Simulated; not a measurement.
# Zn2MoSn2, a composed functional: a self-consistent calculation at fixed positions

Program: an electronic-structure code (development build), plane waves with its own PAW datasets. The cell is a known structure type with other elements put in, at an estimated volume. It was generated, and needn't be a real material.

## Input

Lengths are in Å, energies in eV and positions fractional. Keys for the starting density, mixing and convergence are left out.

```yaml
crystal:
  lattice:
    - [0.0, 4.351087, 0.0]
    - [4.351087, 0.0, 0.0]
    - [2.175543, 2.175543, -5.660223]
  atoms:
    - { symbol: Zn, position: [0.3798, 0.3798, 0.2404] }
    - { symbol: Zn, position: [0.6202, 0.6202, 0.7596] }
    - { symbol: Mo, position: [0.0, 0.0, 0.0] }
    - { symbol: Sn, position: [0.75, 0.25, 0.5] }
    - { symbol: Sn, position: [0.25, 0.75, 0.5] }
kpoints:
  mp_grid: { grid: [5, 5, 3], shift: [0.5, 0.5, 0.5] }
magnetization:
  spin_polarized: false
scf:
  occupations: { method: fermi_dirac }
  lower_state_search: "off"
hamiltonian:
  pseudopotentials: { kind: paw }
  xc:
    exchange: { pbe: { weight: 1.0, kappa: 0.722, mu: 0.1637 } }
    correlation: pbe
basis:
  ecutwfc: 420
```

## Result

- Free energy: -23448.7402 eV per cell, -4689.7480 eV per atom (its zero depends on the PAW datasets)
- Energy extrapolated to zero smearing: -23448.6107 eV per cell
- Valence electrons: 66
- k-points at the start of the run: 24
- Spin: not polarised

Electrons near each atom are the smooth valence density's integral over a sphere (radii in Å: Zn 1.40, Mo 1.40, Sn 1.40). The spheres may overlap, only waves up to 11 Å⁻¹ are summed, and the values aren't ionic charges.

| Atom | Electrons |
|---|---|
| Zn 1 | 11.40 |
| Zn 2 | 11.40 |
| Mo 3 | 12.07 |
| Sn 4 | 12.41 |
| Sn 5 | 12.41 |

Long-wave Fourier components of the smooth valence density, as its integral over the cell times exp(-iG·r), in electrons:

| h k l | d, Å | Re | Im |
|---|---|---|---|
| 0 0 1 | 5.660 | -10.5 | 0.00 |
| 0 1 0 | 4.061 | -4.26 | 0.00 |
| 1 0 0 | 4.061 | -4.26 | 0.00 |
| 0 1 1 | 4.061 | -4.27 | 0.00 |
| 1 0 1 | 4.061 | -4.27 | 0.00 |
| 1 1 1 | 3.077 | 8.25 | 0.00 |
| 1 -1 0 | 3.077 | 8.24 | 0.00 |
| 0 1 2 | 2.851 | 17.7 | 0.00 |
| 0 1 -1 | 2.851 | 17.7 | 0.00 |
| 1 0 2 | 2.851 | 17.7 | 0.00 |
| 1 0 -1 | 2.851 | 17.7 | 0.00 |
| 0 0 2 | 2.830 | 6.47 | 0.00 |
| 1 1 0 | 2.703 | 22.5 | 0.00 |
| 1 1 2 | 2.703 | 22.4 | 0.00 |

This state isn't known to be the ground state.
